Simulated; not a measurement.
# PdS2Cr, a composed functional: a self-consistent calculation at fixed positions

Program: an electronic-structure code (development build), plane waves with its own PAW datasets. The cell is a known structure type with other elements put in, then strained and with its atoms displaced. It was generated, and needn't be a real material.

## Input

Lengths are in Å, energies in eV and positions fractional. Keys for the starting density, mixing and convergence are left out.

```yaml
crystal:
  lattice:
    - [1.706931, 3.056753, 0.056281]
    - [-1.748821, 3.080939, 0.013704]
    - [0.097481, -1.966639, 6.465382]
  atoms:
    - { symbol: Pd, position: [0.092794, 0.99162, 0.993255], spin: 1.0 }
    - { symbol: S, position: [0.203524, 0.055762, 0.416759] }
    - { symbol: S, position: [0.271876, 0.255985, 0.746542] }
    - { symbol: Cr, position: [0.843639, 0.877144, 0.550427], spin: -3.0 }
kpoints:
  mp_grid: { grid: [6, 6, 3], shift: [0, 0, 0] }
magnetization:
  spin_polarized: true
scf:
  occupations: { method: fermi_dirac }
hamiltonian:
  pseudopotentials: { kind: paw }
  xc:
    exchange: hjs_pbesol
    correlation: pbesol
    exx: { coeff: 0.179, omega: 0.152 }
basis:
  ecutwfc: 420
```

## Result

- Free energy: -12052.6383 eV per cell, -3013.1596 eV per atom (its zero depends on the PAW datasets)
- Energy extrapolated to zero smearing: -12052.6165 eV per cell
- Valence electrons: 44
- k-points at the start of the run: 56
- Spin: collinear
- Total spin moment of the cell: about -3.2 μB

Electrons near each atom are the smooth valence density's integral over a sphere (radii in Å: Pd 1.40, S 1.32, Cr 1.40). The spheres may overlap, only waves up to 11 Å⁻¹ are summed, and the values aren't ionic charges. The spin moments are the program's own, from other spheres that don't overlap.

| Atom | Electrons | Spin moment, μB |
|---|---|---|
| Pd 1 | 17.16 | -0.09 |
| S 2 | 5.92 | 0.04 |
| S 3 | 5.69 | 0.05 |
| Cr 4 | 14.21 | -2.51 |

Long-wave Fourier components of the smooth valence density, as its integral over the cell times exp(-iG·r), in electrons:

| h k l | d, Å | Re | Im |
|---|---|---|---|
| 0 0 1 | 6.486 | -0.14 | 7.09 |
| 0 0 2 | 3.243 | 18.8 | -2.36 |
| 1 1 -1 | 3.019 | 16.4 | -9.96 |
| 0 1 0 | 2.988 | 20.7 | 3.76 |
| 1 0 0 | 2.972 | 15.2 | -3.50 |
| 1 1 0 | 2.946 | 5.62 | 1.24 |
| 0 1 -1 | 2.901 | 3.09 | -6.03 |
| 1 0 -1 | 2.833 | 4.87 | -12.6 |
| 1 0 1 | 2.588 | 2.63 | -9.35 |
| 1 1 -2 | 2.567 | 2.27 | -1.49 |
| 0 1 1 | 2.559 | 2.48 | -2.98 |
| 1 1 1 | 2.438 | 6.52 | -12.6 |
| 0 1 -2 | 2.402 | 11.3 | 7.52 |
| 1 0 -2 | 2.334 | 6.11 | 2.35 |

This state isn't known to be the ground state.
